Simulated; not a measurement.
# CH4, PBE: a self-consistent calculation at fixed positions

Program: an electronic-structure code (development build), plane waves with its own PAW datasets. The system is an isolated atom, molecule or cluster in a periodic box.

## Input

Lengths are in Å, energies in eV and positions fractional. Keys for the starting density, mixing and convergence are left out.

```yaml
crystal:
  lattice:
    - [11.439649, 0.0, 0.0]
    - [0.0, 11.484692, 0.0]
    - [0.0, 0.0, 11.364578]
  atoms:
    - { symbol: C, position: [0.506157917, 0.50975865, 0.491217412] }
    - { symbol: H, position: [0.438272607, 0.560646603, 0.531250097] }
    - { symbol: H, position: [0.470896264, 0.436553681, 0.450298207] }
    - { symbol: H, position: [0.561727393, 0.563446319, 0.441167684] }
    - { symbol: H, position: [0.558281435, 0.471172551, 0.558832316] }
kpoints:
  mp_grid: { grid: [1, 1, 1], shift: [0.0, 0.0, 0.0] }
magnetization:
  spin_polarized: false
scf:
  occupations: { method: fixed }
  lower_state_search: "off"
hamiltonian:
  pseudopotentials: { kind: paw }
  xc: pbe
basis:
  ecutwfc: 420
```

## Result

- Free energy: -315.5373 eV per cell, -63.1075 eV per atom (its zero depends on the PAW datasets)
- Valence electrons: 8
- k-points at the start of the run: 1
- Spin: not polarised

Electrons near each atom are the smooth valence density's integral over a sphere (radii in Å: C 1.06, H 0.66). The spheres may overlap, only waves up to 11 Å⁻¹ are summed, and the values aren't ionic charges.

| Atom | Electrons |
|---|---|
| C 1 | 4.74 |
| H 2 | 0.89 |
| H 3 | 0.93 |
| H 4 | 0.92 |
| H 5 | 0.90 |

Long-wave Fourier components of the smooth valence density, as its integral over the cell times exp(-iG·r), in electrons:

| h k l | d, Å | Re | Im |
|---|---|---|---|
| 0 1 0 | 11.485 | -7.51 | 0.43 |
| 1 0 0 | 11.440 | -7.52 | 0.32 |
| 0 0 1 | 11.365 | -7.53 | -0.33 |
| 1 1 0 | 8.105 | 7.05 | -0.69 |
| 1 -1 0 | 8.105 | 7.08 | 0.07 |
| 0 1 1 | 8.078 | 7.10 | -0.12 |
| 0 1 -1 | 8.078 | 7.05 | -0.70 |
| 1 0 1 | 8.062 | 7.11 | 0.04 |
| 1 0 -1 | 8.062 | 7.06 | -0.60 |
| 1 1 1 | 6.599 | -6.68 | 0.46 |
| 1 1 -1 | 6.599 | -6.61 | 0.82 |
| 1 -1 1 | 6.599 | -6.67 | -0.47 |
| 1 -1 -1 | 6.599 | -6.67 | 0.29 |
| 0 2 0 | 5.742 | 6.21 | -0.73 |

This state isn't known to be the ground state.
